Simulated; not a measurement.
# Si2Ti6C4, PBE: a self-consistent calculation at fixed positions

Program: an electronic-structure code (development build), plane waves with its own PAW datasets. The cell is strained, with displaced atoms. It was generated, and needn't be a real material.

## Input

Lengths are in Å, energies in eV and positions fractional. Keys for the starting density, mixing and convergence are left out.

```yaml
crystal:
  lattice:
    - [1.473676, 2.643437, -0.015556]
    - [-1.567592, 2.697659, 0.006982]
    - [-0.129638, -0.028473, 18.054568]
  atoms:
    - { symbol: Si, position: [0.022078, 0.985205, 0.251369] }
    - { symbol: Si, position: [0.997468, 0.007042, 0.745994] }
    - { symbol: Ti, position: [0.364503, 0.306717, 0.363516] }
    - { symbol: Ti, position: [0.65827, 0.651149, 0.865067] }
    - { symbol: Ti, position: [0.314117, 0.312527, 0.134737] }
    - { symbol: Ti, position: [0.654078, 0.660369, 0.6368] }
    - { symbol: Ti, position: [0.977452, 0.989032, 0.998542] }
    - { symbol: Ti, position: [0.00452, 0.020711, 0.501248] }
    - { symbol: C, position: [0.675606, 0.670186, 0.072783] }
    - { symbol: C, position: [0.332396, 0.355465, 0.569961] }
    - { symbol: C, position: [0.653526, 0.67703, 0.424412] }
    - { symbol: C, position: [0.316373, 0.312672, 0.932288] }
kpoints:
  mp_grid: { grid: [7, 7, 1], shift: [0.5, 0.5, 0.5] }
magnetization:
  spin_polarized: false
scf:
  occupations: { method: fermi_dirac }
  lower_state_search: "off"
hamiltonian:
  pseudopotentials: { kind: paw }
  xc: pbe
basis:
  ecutwfc: 420
```

## Result

- Free energy: -17282.9177 eV per cell, -1440.2431 eV per atom (its zero depends on the PAW datasets)
- Energy extrapolated to zero smearing: -17282.8484 eV per cell
- Valence electrons: 96
- k-points at the start of the run: 25
- Spin: not polarised

Electrons near each atom are the smooth valence density's integral over a sphere (radii in Å: Si 1.40, Ti 1.40, C 1.06). The spheres may overlap, only waves up to 11 Å⁻¹ are summed, and the values aren't ionic charges.

| Atom | Electrons |
|---|---|
| Si 1 | 3.31 |
| Si 2 | 3.32 |
| Ti 3 | 11.43 |
| Ti 4 | 11.25 |
| Ti 5 | 11.39 |
| Ti 6 | 11.35 |
| Ti 7 | 11.54 |
| Ti 8 | 11.42 |
| C 9 | 3.97 |
| C 10 | 3.95 |
| C 11 | 3.94 |
| C 12 | 3.98 |

Long-wave Fourier components of the smooth valence density, as the integral over the cell of the density times exp(-iG·r), in electrons:

| h k l | d, Å | Re | Im |
|---|---|---|---|
| 0 0 1 | 18.053 | 0.12 | -0.01 |
| 0 0 2 | 9.027 | 18.9 | -0.07 |
| 0 0 3 | 6.018 | 1.04 | 0.30 |
| 0 0 4 | 4.513 | -15.8 | 0.20 |
| 0 0 5 | 3.611 | -0.80 | 1.26 |
| 0 0 6 | 3.009 | 15.3 | -0.13 |
| 0 1 0 | 2.683 | -1.63 | -1.60 |
| 1 1 0 | 2.669 | -2.80 | -1.51 |
| 0 1 1 | 2.658 | -14.1 | -0.89 |
| 0 1 -1 | 2.649 | 14.1 | 2.74 |
| 1 1 -1 | 2.642 | -15.6 | -0.87 |
| 1 1 1 | 2.639 | 12.1 | 3.56 |
| 1 0 0 | 2.602 | -3.70 | 0.42 |
| 1 0 -1 | 2.581 | 14.5 | 0.50 |

This state isn't known to be the ground state.
